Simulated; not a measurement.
# Nb4Ir4Ge4, BLYP: a self-consistent calculation at fixed positions

Program: an electronic-structure code (development build), plane waves with its own PAW datasets. The cell is a slab in vacuum. It was generated, and needn't be a real material.

## Input

Lengths are in Å, energies in eV and positions fractional. Keys for the starting density, mixing and convergence are left out.

```yaml
crystal:
  lattice:
    - [6.28457, 0.0, 0.0]
    - [0.154268, -7.407057, 0.0]
    - [0.0, 0.0, 19.42528634]
  atoms:
    - { symbol: Nb, position: [0.96375, 0.647862, 0.56242601] }
    - { symbol: Nb, position: [0.520969, 0.155061, 0.43757399] }
    - { symbol: Nb, position: [0.506668, 0.860405, 0.54043984] }
    - { symbol: Nb, position: [0.036959, 0.325044, 0.45049782] }
    - { symbol: Ir, position: [0.328864, 0.474471, 0.53751929] }
    - { symbol: Ir, position: [0.121694, 0.941589, 0.44374493] }
    - { symbol: Ir, position: [0.863098, 0.064363, 0.54555953] }
    - { symbol: Ir, position: [0.675135, 0.56432, 0.45415065] }
    - { symbol: Ge, position: [0.748551, 0.388043, 0.54209133] }
    - { symbol: Ge, position: [0.757648, 0.893809, 0.44389356] }
    - { symbol: Ge, position: [0.235321, 0.156557, 0.53858656] }
    - { symbol: Ge, position: [0.222559, 0.644051, 0.44710165] }
kpoints:
  mp_grid: { grid: [3, 3, 1], shift: [0.5, 0.5, 0.0] }
magnetization:
  spin_polarized: false
scf:
  occupations: { method: gaussian, width: 0.0209 }
  lower_state_search: "off"
hamiltonian:
  pseudopotentials: { kind: paw }
  xc: blyp
efield:
  axis: 3
  dipole_correction: true
basis:
  ecutwfc: 420
```

## Result

- Free energy: -83315.1578 eV per cell, -6942.9298 eV per atom (its zero depends on the PAW datasets)
- Energy extrapolated to zero smearing: -83315.1547 eV per cell
- Valence electrons: 176
- k-points at the start of the run: 5
- Spin: not polarised

Electrons near each atom are the smooth valence density's integral over a sphere (radii in Å: Nb 1.40, Ir 1.40, Ge 1.40). The spheres may overlap, only waves up to 11 Å⁻¹ are summed, and the values aren't ionic charges.

| Atom | Electrons |
|---|---|
| Nb 1 | 11.26 |
| Nb 2 | 11.25 |
| Nb 3 | 11.26 |
| Nb 4 | 11.44 |
| Ir 5 | 16.19 |
| Ir 6 | 16.16 |
| Ir 7 | 16.08 |
| Ir 8 | 16.13 |
| Ge 9 | 13.72 |
| Ge 10 | 13.66 |
| Ge 11 | 13.49 |
| Ge 12 | 13.52 |

Long-wave Fourier components of the smooth valence density, as the integral over the cell of the density times exp(-iG·r), in electrons:

| h k l | d, Å | Re | Im |
|---|---|---|---|
| 0 0 1 | 19.425 | -165 | -4.97 |
| 0 0 2 | 9.713 | 135 | 8.29 |
| 0 1 0 | 7.407 | 0.41 | 0.37 |
| 0 1 1 | 6.921 | 4.76 | -3.74 |
| 0 1 -1 | 6.921 | -4.58 | 3.98 |
| 0 0 3 | 6.475 | -93.2 | -8.89 |
| 1 0 0 | 6.283 | 10.0 | 3.22 |
| 1 0 1 | 5.978 | -10.2 | -2.12 |
| 1 0 -1 | 5.978 | -7.81 | -3.54 |
| 0 1 2 | 5.890 | -10.6 | 5.17 |
| 0 1 -2 | 5.890 | 7.78 | -8.05 |
| 1 0 2 | 5.276 | 8.16 | 0.82 |
| 1 0 -2 | 5.276 | 4.23 | 2.70 |
| 0 1 3 | 4.875 | 16.4 | -4.31 |

This state isn't known to be the ground state.
